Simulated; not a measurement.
# La4O12Co4, a composed functional: a self-consistent calculation at fixed positions

Program: an electronic-structure code (development build), plane waves with its own PAW datasets. The cell is strained, with displaced atoms. It was generated, and needn't be a real material.

## Input

Lengths are in Å, energies in eV and positions fractional. Keys for the starting density, mixing and convergence are left out.

```yaml
crystal:
  lattice:
    - [5.146966, 0.084134, 0.037026]
    - [2.569659, 4.609742, 0.085476]
    - [-0.045537, 3.109369, 8.97692]
  atoms:
    - { symbol: La, position: [0.397742, 0.239558, 0.129055] }
    - { symbol: La, position: [0.882351, 0.25972, 0.622478] }
    - { symbol: La, position: [0.145101, 0.725755, 0.389306] }
    - { symbol: La, position: [0.630233, 0.747068, 0.883714] }
    - { symbol: O, position: [0.58802, 0.263715, 0.387509] }
    - { symbol: O, position: [0.052423, 0.3119, 0.859957] }
    - { symbol: O, position: [0.892561, 0.207451, 0.142754] }
    - { symbol: O, position: [0.405693, 0.182241, 0.653654] }
    - { symbol: O, position: [0.399811, 0.754756, 0.105803] }
    - { symbol: O, position: [0.882419, 0.771476, 0.587972] }
    - { symbol: O, position: [0.919064, 0.708438, 0.134783] }
    - { symbol: O, position: [0.428201, 0.71758, 0.611924] }
    - { symbol: O, position: [0.592532, 0.798684, 0.341997] }
    - { symbol: O, position: [0.083918, 0.805952, 0.851243] }
    - { symbol: O, position: [0.104347, 0.250821, 0.401156] }
    - { symbol: O, position: [0.584403, 0.262416, 0.899869] }
    - { symbol: Co, position: [0.013972, 0.976527, 0.999417] }
    - { symbol: Co, position: [0.489789, 0.025094, 0.507401] }
    - { symbol: Co, position: [0.758809, 0.500963, 0.242252] }
    - { symbol: Co, position: [0.265664, 0.505016, 0.750913] }
kpoints:
  mp_grid: { grid: [4, 4, 2], shift: [0.5, 0.5, 0.5] }
magnetization:
  spin_polarized: false
scf:
  occupations: { method: fermi_dirac }
  lower_state_search: "off"
hamiltonian:
  pseudopotentials: { kind: paw }
  xc: { exchange: r2scan, correlation: pbe }
basis:
  ecutwfc: 500
```

## Result

- Free energy: -52422.3622 eV per cell, -2621.1181 eV per atom (its zero depends on the PAW datasets)
- Energy extrapolated to zero smearing: -52422.3427 eV per cell
- Valence electrons: 184
- k-points at the start of the run: 16
- Spin: not polarised

Electrons near each atom are the smooth valence density's integral over a sphere (radii in Å: La 1.40, O 0.95, Co 1.39). The spheres may overlap, only waves up to 11 Å⁻¹ are summed, and the values aren't ionic charges.

| Atom | Electrons |
|---|---|
| La 1 | 8.30 |
| La 2 | 8.29 |
| La 3 | 8.28 |
| La 4 | 8.30 |
| O 5 | 5.88 |
| O 6 | 5.77 |
| O 7 | 5.79 |
| O 8 | 5.85 |
| O 9 | 5.86 |
| O 10 | 5.84 |
| O 11 | 5.86 |
| O 12 | 5.84 |
| O 13 | 5.78 |
| O 14 | 5.82 |
| O 15 | 5.84 |
| O 16 | 5.84 |
| Co 17 | 17.98 |
| Co 18 | 19.14 |
| Co 19 | 18.12 |
| Co 20 | 17.76 |

Long-wave Fourier components of the smooth valence density, as its integral over the cell times exp(-iG·r), in electrons:

| h k l | d, Å | Re | Im |
|---|---|---|---|
| 0 0 1 | 8.931 | -0.74 | 0.42 |
| 0 1 1 | 4.518 | -0.57 | 4.90 |
| 0 0 2 | 4.465 | 2.09 | -2.68 |
| 1 1 0 | 4.442 | -0.60 | 1.86 |
| 1 0 0 | 4.388 | -1.96 | -0.18 |
| 1 1 1 | 4.294 | 1.92 | 1.04 |
| 0 1 0 | 4.294 | 1.14 | 0.52 |
| 1 0 -1 | 4.238 | -0.25 | 2.87 |
| 0 1 2 | 3.812 | 50.5 | -1.33 |
| 1 1 -1 | 3.722 | 50.6 | -2.97 |
| 1 0 1 | 3.694 | 50.3 | 0.81 |
| 1 1 2 | 3.474 | -1.22 | 4.42 |
| 1 0 -2 | 3.440 | -2.28 | -3.75 |
| 0 1 -1 | 3.439 | -2.45 | 3.34 |

This state isn't known to be the ground state.
